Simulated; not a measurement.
# Ir3Zr, PBE: a self-consistent calculation at fixed positions

Program: an electronic-structure code (development build), plane waves with its own PAW datasets. The cell matches entry 1523584 of the Crystallography Open Database, at 1.001 times its volume per atom.

## Input

Lengths are in Å, energies in eV and positions fractional. Keys for the starting density, mixing and convergence are left out.

```yaml
crystal:
  lattice:
    - [3.941175, 0.0, 0.0]
    - [0.0, 3.941175, 0.0]
    - [0.0, 0.0, 3.941175]
  atoms:
    - { symbol: Ir, position: [0.0, 0.5, 0.5] }
    - { symbol: Ir, position: [0.5, 0.0, 0.5] }
    - { symbol: Ir, position: [0.5, 0.5, 0.0] }
    - { symbol: Zr, position: [0.0, 0.0, 0.0] }
kpoints:
  mp_grid: { grid: [5, 5, 5], shift: [0.5, 0.5, 0.5] }
magnetization:
  spin_polarized: false
scf:
  occupations: { method: fermi_dirac }
  lower_state_search: "off"
hamiltonian:
  pseudopotentials: { kind: paw }
  xc: pbe
basis:
  ecutwfc: 420
```

## Result

- Free energy: -39992.6616 eV per cell, -9998.1654 eV per atom (its zero depends on the PAW datasets)
- Energy extrapolated to zero smearing: -39992.5989 eV per cell
- Valence electrons: 63
- k-points at the start of the run: 10
- Spin: not polarised

Electrons near each atom are the smooth valence density's integral over a sphere (radii in Å: Ir 1.40, Zr 1.40). The spheres may overlap, only waves up to 11 Å⁻¹ are summed, and the values aren't ionic charges.

| Atom | Electrons |
|---|---|
| Ir 1 | 16.16 |
| Ir 2 | 16.16 |
| Ir 3 | 16.16 |
| Zr 4 | 10.43 |

Long-wave Fourier components of the smooth valence density, as its integral over the cell times exp(-iG·r), in electrons:

| h k l | d, Å | Re | Im |
|---|---|---|---|
| 0 0 1 | 3.941 | -4.54 | 0.00 |
| 0 1 0 | 3.941 | -4.54 | 0.00 |
| 1 0 0 | 3.941 | -4.54 | 0.00 |
| 0 1 1 | 2.787 | -3.79 | 0.00 |
| 0 1 -1 | 2.787 | -3.79 | 0.00 |
| 1 0 1 | 2.787 | -3.79 | 0.00 |
| 1 0 -1 | 2.787 | -3.79 | 0.00 |
| 1 1 0 | 2.787 | -3.79 | 0.00 |
| 1 -1 0 | 2.787 | -3.79 | 0.00 |
| 1 1 1 | 2.275 | 25.0 | 0.00 |
| 1 1 -1 | 2.275 | 25.0 | 0.00 |
| 1 -1 1 | 2.275 | 25.0 | 0.00 |
| 1 -1 -1 | 2.275 | 25.0 | 0.00 |
| 0 0 2 | 1.971 | 19.5 | 0.00 |

This state isn't known to be the ground state.
